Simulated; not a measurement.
# B2Ru3La, a composed functional: a self-consistent calculation at fixed positions

Program: an electronic-structure code (development build), plane waves with its own PAW datasets. The cell is strained, with displaced atoms. It was generated, and needn't be a real material.

## Input

Lengths are in Å, energies in eV and positions fractional. Keys for the starting density, mixing and convergence are left out.

```yaml
crystal:
  lattice:
    - [2.900228, 5.014626, 0.034366]
    - [-2.878757, 5.00223, 0.021786]
    - [0.006747, 0.017387, 3.106815]
  atoms:
    - { symbol: B, position: [0.340145, 0.35065, 0.05271] }
    - { symbol: B, position: [0.637764, 0.666995, 0.988148] }
    - { symbol: Ru, position: [0.474176, 0.505255, 0.461964] }
    - { symbol: Ru, position: [0.498412, 0.953704, 0.47292] }
    - { symbol: Ru, position: [0.015798, 0.511796, 0.507295] }
    - { symbol: La, position: [0.987379, 0.022708, 0.028377] }
kpoints:
  mp_grid: { grid: [4, 4, 6], shift: [0.0, 0.0, 0.5] }
magnetization:
  spin_polarized: false
scf:
  occupations: { method: fermi_dirac, width: 0.0386 }
  lower_state_search: "off"
hamiltonian:
  pseudopotentials: { kind: paw }
  xc: { exchange: r2scan, correlation: pbe }
basis:
  ecutwfc: 500
```

## Result

- Free energy: -24248.6319 eV per cell, -4041.4386 eV per atom (its zero depends on the PAW datasets)
- Energy extrapolated to zero smearing: -24248.6196 eV per cell
- Valence electrons: 65
- k-points at the start of the run: 48
- Spin: not polarised

Electrons near each atom are the smooth valence density's integral over a sphere (radii in Å: B 1.15, Ru 1.40, La 1.40). The spheres may overlap, only waves up to 11 Å⁻¹ are summed, and the values aren't ionic charges.

| Atom | Electrons |
|---|---|
| B 1 | 3.07 |
| B 2 | 3.01 |
| Ru 3 | 15.53 |
| Ru 4 | 15.32 |
| Ru 5 | 15.22 |
| La 6 | 8.29 |

Long-wave Fourier components of the smooth valence density, as the integral over the cell of the density times exp(-iG·r), in electrons:

| h k l | d, Å | Re | Im |
|---|---|---|---|
| 1 0 0 | 5.015 | -8.49 | -3.19 |
| 1 1 0 | 5.008 | -6.82 | -0.43 |
| 0 1 0 | 4.996 | -8.95 | 4.31 |
| 0 0 1 | 3.107 | -22.5 | -4.81 |
| 2 1 0 | 2.896 | -3.04 | 2.94 |
| 1 -1 0 | 2.889 | -3.19 | 5.87 |
| 1 2 0 | 2.886 | -2.00 | -9.36 |
| 1 1 1 | 2.653 | 10.7 | -1.80 |
| 1 0 1 | 2.652 | 9.24 | 5.96 |
| 0 1 1 | 2.640 | 10.6 | -3.72 |
| 0 1 -1 | 2.636 | 10.5 | -3.56 |
| 1 0 -1 | 2.630 | 10.4 | -0.97 |
| 1 1 -1 | 2.627 | 10.2 | 1.15 |
| 2 0 0 | 2.507 | 25.4 | 1.36 |

This state isn't known to be the ground state.
